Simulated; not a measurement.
# La2F2Br2, a composed functional: a self-consistent calculation at fixed positions

Program: an electronic-structure code (development build), plane waves with its own PAW datasets. The cell is a known structure type with other elements put in, at an estimated volume. It was generated, and needn't be a real material.

## Input

Lengths are in Å, energies in eV and positions fractional. Keys for the starting density, mixing and convergence are left out.

```yaml
crystal:
  lattice:
    - [4.487839, 0.0, 0.0]
    - [-2.24392, 3.886585, 0.0]
    - [-2.24392, 1.295528, 7.442308]
  atoms:
    - { symbol: La, position: [0.2412, 0.7588, 0.7236] }
    - { symbol: La, position: [0.7588, 0.2412, 0.2764] }
    - { symbol: F, position: [0.372, 0.628, 0.116] }
    - { symbol: F, position: [0.628, 0.372, 0.884] }
    - { symbol: Br, position: [0.117, 0.883, 0.351] }
    - { symbol: Br, position: [0.883, 0.117, 0.649] }
kpoints:
  mp_grid: { grid: [5, 5, 3], shift: [0.5, 0.5, 0.0] }
magnetization:
  spin_polarized: false
scf:
  occupations: { method: fermi_dirac }
  lower_state_search: "off"
hamiltonian:
  pseudopotentials: { kind: paw }
  xc: { exchange: r2scan, correlation: pbe }
basis:
  ecutwfc: 500
```

## Result

- Free energy: -19739.3554 eV per cell, -3289.8926 eV per atom (its zero depends on the PAW datasets)
- Energy extrapolated to zero smearing: -19739.3089 eV per cell
- Valence electrons: 50
- k-points at the start of the run: 24
- Spin: not polarised

Electrons near each atom are the smooth valence density's integral over a sphere (radii in Å: La 1.40, F 0.96, Br 1.40). The spheres may overlap, only waves up to 11 Å⁻¹ are summed, and the values aren't ionic charges.

| Atom | Electrons |
|---|---|
| La 1 | 8.40 |
| La 2 | 8.40 |
| F 3 | 6.70 |
| F 4 | 6.70 |
| Br 5 | 6.58 |
| Br 6 | 6.58 |

Long-wave Fourier components of the smooth valence density, as the integral over the cell of the density times exp(-iG·r), in electrons:

| h k l | d, Å | Re | Im |
|---|---|---|---|
| 0 0 1 | 7.442 | -0.12 | 0.00 |
| 0 1 0 | 3.829 | -1.87 | 0.00 |
| 1 0 0 | 3.829 | -1.87 | 0.00 |
| 1 -1 -1 | 3.829 | -1.87 | 0.00 |
| 0 0 2 | 3.721 | -11.3 | 0.00 |
| 0 1 1 | 3.671 | -10.3 | 0.00 |
| 1 0 -1 | 3.671 | -10.3 | 0.00 |
| 1 -1 0 | 3.671 | -10.3 | 0.00 |
| 1 -1 -2 | 3.189 | -9.04 | 0.00 |
| 0 1 -1 | 3.189 | -9.04 | 0.00 |
| 1 0 1 | 3.189 | -9.04 | 0.00 |
| 0 1 2 | 2.932 | 4.36 | 0.00 |
| 1 0 -2 | 2.932 | 4.36 | 0.00 |
| 1 -1 1 | 2.932 | 4.36 | 0.00 |

This state isn't known to be the ground state.
